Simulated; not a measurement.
# K2OsBr6, r2SCAN: a self-consistent calculation at fixed positions

Program: an electronic-structure code (development build), plane waves with its own PAW datasets. The cell is disordered. It was generated, and needn't be a real material.

## Input

Lengths are in Å, energies in eV and positions fractional. Keys for the starting density, mixing and convergence are left out.

```yaml
crystal:
  lattice:
    - [6.447957, -0.004171, -0.734676]
    - [-0.339955, 7.315192, 1.210415]
    - [-0.337744, 0.117434, 6.480853]
  atoms:
    - { symbol: K, position: [0.385697, 0.186419, 0.633256] }
    - { symbol: K, position: [0.122104, 0.766238, 0.347328] }
    - { symbol: Os, position: [0.598579, 0.028495, 0.190301] }
    - { symbol: Br, position: [0.590857, 0.700306, 0.957119] }
    - { symbol: Br, position: [0.880052, 0.011142, 0.829599] }
    - { symbol: Br, position: [0.867537, 0.300434, 0.439009] }
    - { symbol: Br, position: [0.176495, 0.220433, 0.09344] }
    - { symbol: Br, position: [0.054191, 0.588011, 0.877752] }
    - { symbol: Br, position: [0.674063, 0.600775, 0.563876] }
kpoints:
  mp_grid: { grid: [3, 3, 3], shift: [0.0, 0.0, 0.0] }
magnetization:
  spin_polarized: false
scf:
  occupations: { method: fermi_dirac }
  lower_state_search: "off"
hamiltonian:
  pseudopotentials: { kind: paw }
  xc: r2scan
basis:
  ecutwfc: 500
```

## Result

- Free energy: -31237.3736 eV per cell, -3470.8193 eV per atom (its zero depends on the PAW datasets)
- Energy extrapolated to zero smearing: -31237.1556 eV per cell
- Valence electrons: 76
- k-points at the start of the run: 14
- Spin: not polarised

Electrons near each atom are the smooth valence density's integral over a sphere (radii in Å: K 1.40, Os 1.40, Br 1.40). The spheres may overlap, only waves up to 11 Å⁻¹ are summed, and the values aren't ionic charges.

| Atom | Electrons |
|---|---|
| K 1 | 7.79 |
| K 2 | 7.79 |
| Os 3 | 14.11 |
| Br 4 | 5.90 |
| Br 5 | 5.95 |
| Br 6 | 5.96 |
| Br 7 | 5.93 |
| Br 8 | 5.97 |
| Br 9 | 5.95 |

Long-wave Fourier components of the smooth valence density, as the integral over the cell of the density times exp(-iG·r), in electrons:

| h k l | d, Å | Re | Im |
|---|---|---|---|
| 0 1 0 | 7.292 | 11.2 | -1.55 |
| 1 0 0 | 6.397 | -2.93 | 7.27 |
| 0 0 1 | 6.303 | 2.43 | -5.94 |
| 0 1 1 | 5.245 | 5.88 | -7.30 |
| 1 -1 0 | 4.896 | -6.44 | 0.53 |
| 1 0 -1 | 4.887 | -2.00 | -3.73 |
| 1 1 0 | 4.726 | -12.4 | 6.30 |
| 1 -1 -1 | 4.405 | -1.76 | -2.32 |
| 0 1 -1 | 4.402 | 5.87 | 13.2 |
| 1 0 1 | 4.176 | -0.14 | 3.72 |
| 1 1 -1 | 3.784 | -10.8 | 2.59 |
| 1 1 1 | 3.778 | -3.13 | 4.42 |
| 0 2 0 | 3.646 | -2.95 | -15.8 |
| 1 -1 1 | 3.487 | 5.20 | 25.2 |

This state isn't known to be the ground state.
